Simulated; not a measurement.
# O4S8Se, r2SCAN: a self-consistent calculation at fixed positions

Program: an electronic-structure code (development build), plane waves with its own PAW datasets. The cell is a crystal's, with a point defect. It was generated, and needn't be a real material.

## Input

Lengths are in Å, energies in eV and positions fractional. Keys for the starting density, mixing and convergence are left out.

```yaml
crystal:
  lattice:
    - [3.888926, -0.004877, -0.020506]
    - [-1.948686, 3.340132, 0.018174]
    - [-0.084377, 0.037633, 16.139021]
  atoms:
    - { symbol: O, position: [0.371683, 0.675415, 0.251075] }
    - { symbol: O, position: [0.610519, 0.289696, 0.748588] }
    - { symbol: S, position: [0.367519, 0.683631, 0.762075] }
    - { symbol: S, position: [0.605222, 0.301881, 0.245901] }
    - { symbol: S, position: [0.353768, 0.692492, 0.090968] }
    - { symbol: S, position: [0.681039, 0.404445, 0.582357] }
    - { symbol: S, position: [0.315873, 0.674946, 0.428911] }
    - { symbol: S, position: [0.671302, 0.34362, 0.91746] }
    - { symbol: S, position: [0.000976, 0.005354, 0.254666] }
    - { symbol: S, position: [0.000285, 0.017744, 0.736063] }
    - { symbol: O, position: [0.007544, 0.017068, 0.007295] }
    - { symbol: O, position: [0.026901, 0.055691, 0.500619] }
    - { symbol: Se, position: [0.201234, 0.674889, 0.9301] }
kpoints:
  mp_grid: { grid: [5, 5, 2], shift: [0.5, 0.0, 0.0] }
magnetization:
  spin_polarized: false
scf:
  occupations: { method: fermi_dirac }
  lower_state_search: "off"
hamiltonian:
  pseudopotentials: { kind: paw }
  xc: r2scan
total_charge: 1
basis:
  ecutwfc: 500
```

## Result

- Free energy: -14975.5432 eV per cell, -1151.9649 eV per atom (its zero depends on the PAW datasets)
- Energy extrapolated to zero smearing: -14975.3615 eV per cell
- Valence electrons: 87
- k-points at the start of the run: 26
- Spin: not polarised

Electrons near each atom are the smooth valence density's integral over a sphere (radii in Å: O 0.95, S 1.32, Se 1.40). The spheres may overlap, only waves up to 11 Å⁻¹ are summed, and the values aren't ionic charges.

| Atom | Electrons |
|---|---|
| O 1 | 5.53 |
| O 2 | 5.54 |
| S 3 | 5.41 |
| S 4 | 5.44 |
| S 5 | 4.69 |
| S 6 | 4.60 |
| S 7 | 4.60 |
| S 8 | 6.01 |
| S 9 | 5.42 |
| S 10 | 5.34 |
| O 11 | 5.33 |
| O 12 | 5.15 |
| Se 13 | 15.64 |

Long-wave Fourier components of the smooth valence density, as its integral over the cell times exp(-iG·r), in electrons:

| h k l | d, Å | Re | Im |
|---|---|---|---|
| 0 0 1 | 16.138 | 13.7 | 6.49 |
| 0 0 2 | 8.069 | -0.47 | 10.0 |
| 0 0 3 | 5.379 | 2.24 | 13.0 |
| 0 0 4 | 4.035 | 24.9 | 12.1 |
| 1 -1 0 | 3.364 | -7.26 | 2.73 |
| 1 0 0 | 3.357 | 2.03 | -12.2 |
| 0 1 0 | 3.338 | -2.23 | 8.40 |
| 1 -1 -1 | 3.301 | -17.9 | 6.42 |
| 1 0 -1 | 3.291 | 4.89 | -10.2 |
| 1 -1 1 | 3.285 | -3.82 | -3.54 |
| 1 0 1 | 3.282 | -0.65 | -7.53 |
| 0 1 1 | 3.272 | -0.32 | 6.89 |
| 0 1 -1 | 3.265 | -7.59 | 12.1 |
| 0 0 5 | 3.228 | -8.13 | 7.77 |

This state isn't known to be the ground state.
